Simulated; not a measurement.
# Ni4La2, r2SCAN: a self-consistent calculation at fixed positions

Program: an electronic-structure code (development build), plane waves with its own PAW datasets. The cell is a known structure type with other elements put in, at an estimated volume. It was generated, and needn't be a real material.

## Input

Lengths are in Å, energies in eV and positions fractional. Keys for the starting density, mixing and convergence are left out.

```yaml
crystal:
  lattice:
    - [2.185924, 3.786129, 0.0]
    - [-2.185924, 3.786129, 0.0]
    - [0.0, 0.0, 5.327296]
  atoms:
    - { symbol: Ni, position: [0.3333, 0.3334, 0.25] }
    - { symbol: Ni, position: [0.6666, 0.6667, 0.75] }
    - { symbol: Ni, position: [0.0, 0.0, 0.0] }
    - { symbol: Ni, position: [0.0, 0.0, 0.5] }
    - { symbol: La, position: [0.3333, 0.3334, 0.75] }
    - { symbol: La, position: [0.6666, 0.6667, 0.25] }
kpoints:
  mp_grid: { grid: [5, 5, 4], shift: [0.0, 0.0, 0.5] }
magnetization:
  spin_polarized: false
scf:
  occupations: { method: fermi_dirac, width: 0.0726 }
  lower_state_search: "off"
hamiltonian:
  pseudopotentials: { kind: paw }
  xc: r2scan
basis:
  ecutwfc: 500
```

## Result

- Free energy: -35908.8500 eV per cell, -5984.8083 eV per atom (its zero depends on the PAW datasets)
- Energy extrapolated to zero smearing: -35908.8159 eV per cell
- Valence electrons: 94
- k-points at the start of the run: 18
- Spin: not polarised

Electrons near each atom are the smooth valence density's integral over a sphere (radii in Å: Ni 1.38, La 1.40). The spheres may overlap, only waves up to 11 Å⁻¹ are summed, and the values aren't ionic charges.

| Atom | Electrons |
|---|---|
| Ni 1 | 18.08 |
| Ni 2 | 18.08 |
| Ni 3 | 17.67 |
| Ni 4 | 17.67 |
| La 5 | 8.66 |
| La 6 | 8.66 |

Long-wave Fourier components of the smooth valence density, as the integral over the cell of the density times exp(-iG·r), in electrons:

| h k l | d, Å | Re | Im |
|---|---|---|---|
| 0 1 0 | 3.786 | 9.32 | 0.01 |
| 1 0 0 | 3.786 | 9.32 | -0.01 |
| 1 1 0 | 3.786 | 9.33 | 0.00 |
| 0 1 1 | 3.086 | -16.7 | 0.01 |
| 0 1 -1 | 3.086 | 16.7 | -0.01 |
| 1 0 1 | 3.086 | -16.7 | -0.01 |
| 1 0 -1 | 3.086 | 16.7 | 0.01 |
| 1 1 1 | 3.086 | 16.7 | 0.00 |
| 1 1 -1 | 3.086 | -16.7 | 0.00 |
| 0 0 2 | 2.664 | -6.55 | 0.00 |
| 1 -1 0 | 2.186 | 48.8 | 0.02 |
| 1 2 0 | 2.186 | 48.8 | -0.01 |
| 2 1 0 | 2.186 | 48.8 | 0.01 |
| 0 1 2 | 2.179 | 35.6 | 0.00 |

This state isn't known to be the ground state. Spin polarisation was switched off, and a magnetic state may lie much lower.
